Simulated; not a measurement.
# TeLa, PBE: a self-consistent calculation at fixed positions

Program: an electronic-structure code (development build), plane waves with its own PAW datasets. The cell is a known structure type with other elements put in, at an estimated volume. It was generated, and needn't be a real material.

## Input

Lengths are in Å, energies in eV and positions fractional. Keys for the starting density, mixing and convergence are left out.

```yaml
crystal:
  lattice:
    - [0.0, 3.353027, 3.353027]
    - [3.353027, 0.0, 3.353027]
    - [3.353027, 3.353027, 0.0]
  atoms:
    - { symbol: Te, position: [0.5, 0.5, 0.5] }
    - { symbol: La, position: [0.0, 0.0, 0.0] }
kpoints:
  mp_grid: { grid: [5, 5, 5], shift: [0.0, 0.0, 0.0] }
magnetization:
  spin_polarized: false
scf:
  occupations: { method: fermi_dirac }
  lower_state_search: "off"
hamiltonian:
  pseudopotentials: { kind: paw }
  xc: pbe
basis:
  ecutwfc: 420
```

## Result

- Free energy: -13233.1656 eV per cell, -6616.5828 eV per atom (its zero depends on the PAW datasets)
- Energy extrapolated to zero smearing: -13233.1389 eV per cell
- Valence electrons: 27
- k-points at the start of the run: 10
- Spin: not polarised

Electrons near each atom are the smooth valence density's integral over a sphere (radii in Å: Te 1.40, La 1.40). The spheres may overlap, only waves up to 11 Å⁻¹ are summed, and the values aren't ionic charges.

| Atom | Electrons |
|---|---|
| Te 1 | 14.18 |
| La 2 | 8.14 |

Long-wave Fourier components of the smooth valence density, as its integral over the cell times exp(-iG·r), in electrons:

| h k l | d, Å | Re | Im |
|---|---|---|---|
| 0 1 0 | 3.872 | -5.73 | 0.00 |
| 1 0 0 | 3.872 | -5.73 | 0.00 |
| 0 0 1 | 3.872 | -5.73 | 0.00 |
| 1 1 1 | 3.872 | -5.73 | 0.00 |
| 1 1 0 | 3.353 | 15.0 | 0.00 |
| 0 1 1 | 3.353 | 15.0 | 0.00 |
| 1 0 1 | 3.353 | 15.0 | 0.00 |
| 1 2 1 | 2.371 | 9.84 | 0.00 |
| 1 -1 0 | 2.371 | 9.84 | 0.00 |
| 2 1 1 | 2.371 | 9.84 | 0.00 |
| 0 1 -1 | 2.371 | 9.84 | 0.00 |
| 1 0 -1 | 2.371 | 9.84 | 0.00 |
| 1 1 2 | 2.371 | 9.84 | 0.00 |
| 0 2 1 | 2.022 | -4.48 | 0.00 |

This state isn't known to be the ground state.
